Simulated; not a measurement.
# CuPrO2, PBE +U: a self-consistent calculation at fixed positions

Program: an electronic-structure code (development build), plane waves with its own PAW datasets. The cell is a known structure type with other elements put in, at an estimated volume. It was generated, and needn't be a real material.

## Input

Lengths are in Å, energies in eV and positions fractional. Keys for the starting density, mixing and convergence are left out.

```yaml
crystal:
  lattice:
    - [1.86206244, 3.22518456, 0.0]
    - [-1.86206244, 3.22518456, 0.0]
    - [0.0, -2.15012304, 5.79308034]
  atoms:
    - { symbol: Cu, position: [0.0, 0.0, 0.0], spin: 1.0 }
    - { symbol: Pr, position: [0.5, 0.5, 0.5], spin: -2.0 }
    - { symbol: O, position: [0.108, 0.108, 0.324] }
    - { symbol: O, position: [0.892, 0.892, 0.676] }
kpoints:
  mp_grid: { grid: [6, 6, 3], shift: [0.0, 0.0, 0.5] }
magnetization:
  spin_polarized: true
scf:
  occupations: { method: fermi_dirac }
hamiltonian:
  pseudopotentials: { kind: paw }
  xc: pbe
  hubbard:
    projectors: all-electron-ortho-atomic
    sites:
      - { species: Cu, l: d, u_eff: 6.93 }
      - { species: Pr, l: f, u_eff: 6.44 }
basis:
  ecutwfc: 420
```

## Result

- Free energy: -14697.0307 eV per cell, -3674.2577 eV per atom (its zero depends on the PAW datasets)
- Energy extrapolated to zero smearing: -14697.0307 eV per cell
- Valence electrons: 44
- k-points at the start of the run: 34
- Spin: collinear
- Total spin moment of the cell: about -2.0 μB

Electrons near each atom are the smooth valence density's integral over a sphere (radii in Å: Cu 1.40, Pr 1.40, O 0.95). The spheres may overlap, only waves up to 11 Å⁻¹ are summed, and the values aren't ionic charges. The spin moments are the program's own, from other spheres that don't overlap.

| Atom | Electrons | Spin moment, μB |
|---|---|---|
| Cu 1 | 18.86 | 0.00 |
| Pr 2 | 10.46 | -1.90 |
| O 3 | 5.70 | 0.01 |
| O 4 | 5.70 | 0.01 |

Long-wave Fourier components of the smooth valence density, as its integral over the cell times exp(-iG·r), in electrons:

| h k l | d, Å | Re | Im |
|---|---|---|---|
| 0 0 1 | 5.793 | 2.46 | 0.00 |
| 1 1 -1 | 3.171 | 16.2 | 0.00 |
| 0 1 0 | 3.171 | 16.2 | 0.00 |
| 1 0 0 | 3.171 | 16.2 | 0.00 |
| 0 1 -1 | 3.024 | 22.2 | 0.00 |
| 1 1 0 | 3.024 | 22.2 | 0.00 |
| 1 0 -1 | 3.024 | 22.2 | 0.00 |
| 0 0 2 | 2.897 | 14.5 | 0.00 |
| 1 1 -2 | 2.590 | 10.7 | 0.00 |
| 0 1 1 | 2.590 | 10.7 | 0.00 |
| 1 0 1 | 2.590 | 10.7 | 0.00 |
| 0 1 -2 | 2.364 | 1.87 | 0.00 |
| 1 1 1 | 2.364 | 1.87 | 0.00 |
| 1 0 -2 | 2.364 | 1.87 | 0.00 |

This state isn't known to be the ground state. An open f shell has many self-consistent states, and a run often ends in a higher one.
